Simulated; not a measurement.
# Cs2Cl5BrSn, PBE: a self-consistent calculation at fixed positions

Program: an electronic-structure code (development build), plane waves with its own PAW datasets. The cell is a crystal's, with a point defect. It was generated, and needn't be a real material.

## Input

Lengths are in Å, energies in eV and positions fractional. Keys for the starting density, mixing and convergence are left out.

```yaml
crystal:
  lattice:
    - [0.014225, 5.162739, 5.13111]
    - [5.144643, 0.020524, 5.124811]
    - [5.165408, 5.177205, -0.000241]
  atoms:
    - { symbol: Cs, position: [0.232707, 0.289817, 0.241003] }
    - { symbol: Cs, position: [0.735297, 0.79102, 0.76077] }
    - { symbol: Cl, position: [0.8155, 0.207658, 0.23165] }
    - { symbol: Br, position: [0.227977, 0.7523, 0.250504] }
    - { symbol: Cl, position: [0.267848, 0.724683, 0.767117] }
    - { symbol: Cl, position: [0.767672, 0.22842, 0.752757] }
    - { symbol: Cl, position: [0.231126, 0.299914, 0.72313] }
    - { symbol: Cl, position: [0.785406, 0.737854, 0.228588] }
    - { symbol: Sn, position: [0.0091, 0.986116, 0.993535] }
kpoints:
  mp_grid: { grid: [3, 3, 3], shift: [0.0, 0.0, 0.0] }
magnetization:
  spin_polarized: false
scf:
  occupations: { method: methfessel_paxton, width: 0.0312 }
  lower_state_search: "off"
hamiltonian:
  pseudopotentials: { kind: paw }
  xc: pbe
total_charge: -1
basis:
  ecutwfc: 420
```

## Result

- Free energy: -25552.8812 eV per cell, -2839.2090 eV per atom (its zero depends on the PAW datasets)
- Energy extrapolated to zero smearing: -25552.8811 eV per cell
- Valence electrons: 75
- k-points at the start of the run: 14
- Spin: not polarised

Electrons near each atom are the smooth valence density's integral over a sphere (radii in Å: Cs 1.40, Cl 1.28, Br 1.40, Sn 1.40). The spheres may overlap, only waves up to 11 Å⁻¹ are summed, and the values aren't ionic charges.

| Atom | Electrons |
|---|---|
| Cs 1 | 6.73 |
| Cs 2 | 6.72 |
| Cl 3 | 6.31 |
| Br 4 | 6.24 |
| Cl 5 | 6.26 |
| Cl 6 | 6.27 |
| Cl 7 | 6.22 |
| Cl 8 | 6.30 |
| Sn 9 | 12.46 |

Long-wave Fourier components of the smooth valence density, as its integral over the cell times exp(-iG·r), in electrons:

| h k l | d, Å | Re | Im |
|---|---|---|---|
| 0 0 1 | 5.955 | 13.7 | 0.84 |
| 1 1 1 | 5.954 | 11.5 | 1.27 |
| 1 0 0 | 5.933 | 17.0 | -1.01 |
| 0 1 0 | 5.923 | 10.9 | 1.10 |
| 1 0 1 | 5.160 | 10.5 | -3.07 |
| 0 1 1 | 5.148 | 10.8 | 3.04 |
| 1 1 0 | 5.128 | 10.4 | 4.28 |
| 1 1 2 | 3.657 | 9.08 | 0.83 |
| 2 1 1 | 3.639 | 9.04 | -2.97 |
| 1 0 -1 | 3.635 | 8.86 | 4.09 |
| 0 1 -1 | 3.635 | 9.28 | 1.95 |
| 1 -1 0 | 3.632 | 9.40 | 6.55 |
| 1 2 1 | 3.631 | 7.54 | -1.06 |
| 2 1 2 | 3.115 | 9.16 | -0.19 |

This state isn't known to be the ground state.
